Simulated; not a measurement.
# Si2Ag2Ba, a composed functional: a self-consistent calculation at fixed positions

Program: an electronic-structure code (development build), plane waves with its own PAW datasets. The cell is a known structure type with other elements put in, then strained and with its atoms displaced. It was generated, and needn't be a real material.

## Input

Lengths are in Å, energies in eV and positions fractional. Keys for the starting density, mixing and convergence are left out.

```yaml
crystal:
  lattice:
    - [-0.000422, 4.6435, 0.006919]
    - [4.632569, -0.000422, 0.002249]
    - [2.313449, 2.313465, -5.394921]
  atoms:
    - { symbol: Si, position: [0.385054, 0.385443, 0.233728] }
    - { symbol: Si, position: [0.629009, 0.621737, 0.760354] }
    - { symbol: Ag, position: [0.769561, 0.266698, 0.479429] }
    - { symbol: Ag, position: [0.254719, 0.747447, 0.513064] }
    - { symbol: Ba, position: [0.996047, 0.023708, 0.986603] }
kpoints:
  mp_grid: { grid: [4, 4, 4], shift: [0.0, 0.5, 0.0] }
magnetization:
  spin_polarized: false
scf:
  occupations: { method: fermi_dirac }
  lower_state_search: "off"
hamiltonian:
  pseudopotentials: { kind: paw }
  xc: { exchange: r2scan, correlation: pbesol }
basis:
  ecutwfc: 500
```

## Result

- Free energy: -22483.2837 eV per cell, -4496.6567 eV per atom (its zero depends on the PAW datasets)
- Energy extrapolated to zero smearing: -22483.2498 eV per cell
- Valence electrons: 56
- k-points at the start of the run: 32
- Spin: not polarised

Electrons near each atom are the smooth valence density's integral over a sphere (radii in Å: Si 1.40, Ag 1.40, Ba 1.40). The spheres may overlap, only waves up to 11 Å⁻¹ are summed, and the values aren't ionic charges.

| Atom | Electrons |
|---|---|
| Si 1 | 3.17 |
| Si 2 | 3.18 |
| Ag 3 | 18.09 |
| Ag 4 | 18.09 |
| Ba 5 | 7.38 |

Long-wave Fourier components of the smooth valence density, as its integral over the cell times exp(-iG·r), in electrons:

| h k l | d, Å | Re | Im |
|---|---|---|---|
| 0 0 1 | 5.399 | -25.7 | -0.19 |
| 1 0 0 | 4.271 | 3.87 | 0.17 |
| 1 0 1 | 4.261 | 4.08 | 0.60 |
| 0 1 0 | 4.259 | 0.42 | -0.67 |
| 0 1 1 | 4.256 | 0.95 | -0.32 |
| 1 -1 0 | 3.280 | -20.3 | 1.47 |
| 1 1 1 | 3.279 | -20.2 | 2.33 |
| 1 0 -1 | 2.849 | 0.50 | 0.12 |
| 0 1 -1 | 2.844 | 8.08 | -1.02 |
| 0 1 2 | 2.841 | 7.79 | 0.08 |
| 1 0 2 | 2.841 | 0.04 | 0.69 |
| 1 1 0 | 2.806 | 26.8 | -3.26 |
| 1 -1 -1 | 2.805 | 27.0 | -1.07 |
| 1 -1 1 | 2.801 | 26.9 | 0.55 |

This state isn't known to be the ground state.
